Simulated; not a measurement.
# Ti2O2, PBEsol +U: a self-consistent calculation at fixed positions

Program: an electronic-structure code (development build), plane waves with its own PAW datasets. The cell is a known structure type with other elements put in, at an estimated volume. It was generated, and needn't be a real material.

## Input

Lengths are in Å, energies in eV and positions fractional. Keys for the starting density, mixing and convergence are left out.

```yaml
crystal:
  lattice:
    - [4.52496843, 2.26248421, 2.26248421]
    - [2.26248421, 4.52496843, 2.26248421]
    - [2.26248421, 2.26248421, 4.52496843]
  atoms:
    - { symbol: Ti, position: [0.0, 0.0, 0.0], spin: 2.0 }
    - { symbol: Ti, position: [0.5, 0.5, 0.5], spin: 2.0 }
    - { symbol: O, position: [0.25, 0.25, 0.25] }
    - { symbol: O, position: [0.75, 0.75, 0.75] }
kpoints:
  mp_grid: { grid: [7, 7, 7], shift: [0.0, 0.0, 0.0] }
magnetization:
  spin_polarized: true
scf:
  occupations: { method: fermi_dirac, width: 0.0384 }
hamiltonian:
  pseudopotentials: { kind: paw }
  xc: pbesol
  hubbard:
    projectors: all-electron-ortho-atomic
    sites: [{ species: Ti, l: d, u_eff: 5.21 }]
basis:
  ecutwfc: 420
```

## Result

- Free energy: -6067.4662 eV per cell, -1516.8666 eV per atom (its zero depends on the PAW datasets)
- Energy extrapolated to zero smearing: -6067.4662 eV per cell
- Valence electrons: 36
- k-points at the start of the run: 172 (the crystal's symmetry wasn't imposed)
- Spin: collinear
- Total spin moment of the cell: about 0.0 μB

Electrons near each atom are the smooth valence density's integral over a sphere (radii in Å: Ti 1.40, O 0.95). The spheres may overlap, only waves up to 11 Å⁻¹ are summed, and the values aren't ionic charges. The spin moments are the program's own, from other spheres that don't overlap.

| Atom | Electrons | Spin moment, μB |
|---|---|---|
| Ti 1 | 10.92 | 1.41 |
| Ti 2 | 10.92 | -1.41 |
| O 3 | 5.72 | 0.00 |
| O 4 | 5.72 | 0.00 |

Long-wave Fourier components of the smooth valence density, as its integral over the cell times exp(-iG·r), in electrons:

| h k l | d, Å | Re | Im |
|---|---|---|---|
| 0 1 1 | 2.612 | 5.11 | 0.00 |
| 1 0 1 | 2.612 | 4.92 | 0.00 |
| 1 1 0 | 2.612 | 4.92 | 0.00 |
| 2 2 2 | 2.612 | 4.93 | 0.00 |
| 2 1 1 | 2.263 | 18.4 | 0.00 |
| 1 1 2 | 2.263 | 18.4 | 0.00 |
| 1 2 1 | 2.263 | 18.4 | 0.00 |
| 1 0 -1 | 1.600 | 11.3 | 0.00 |
| 1 -1 0 | 1.600 | 11.3 | 0.00 |
| 0 1 -1 | 1.600 | 10.8 | 0.00 |
| 3 2 3 | 1.600 | 10.8 | 0.00 |
| 3 3 2 | 1.600 | 10.8 | 0.00 |
| 2 3 3 | 1.600 | 11.3 | 0.00 |
| 2 0 0 | 1.364 | 2.09 | 0.00 |

This state isn't known to be the ground state.
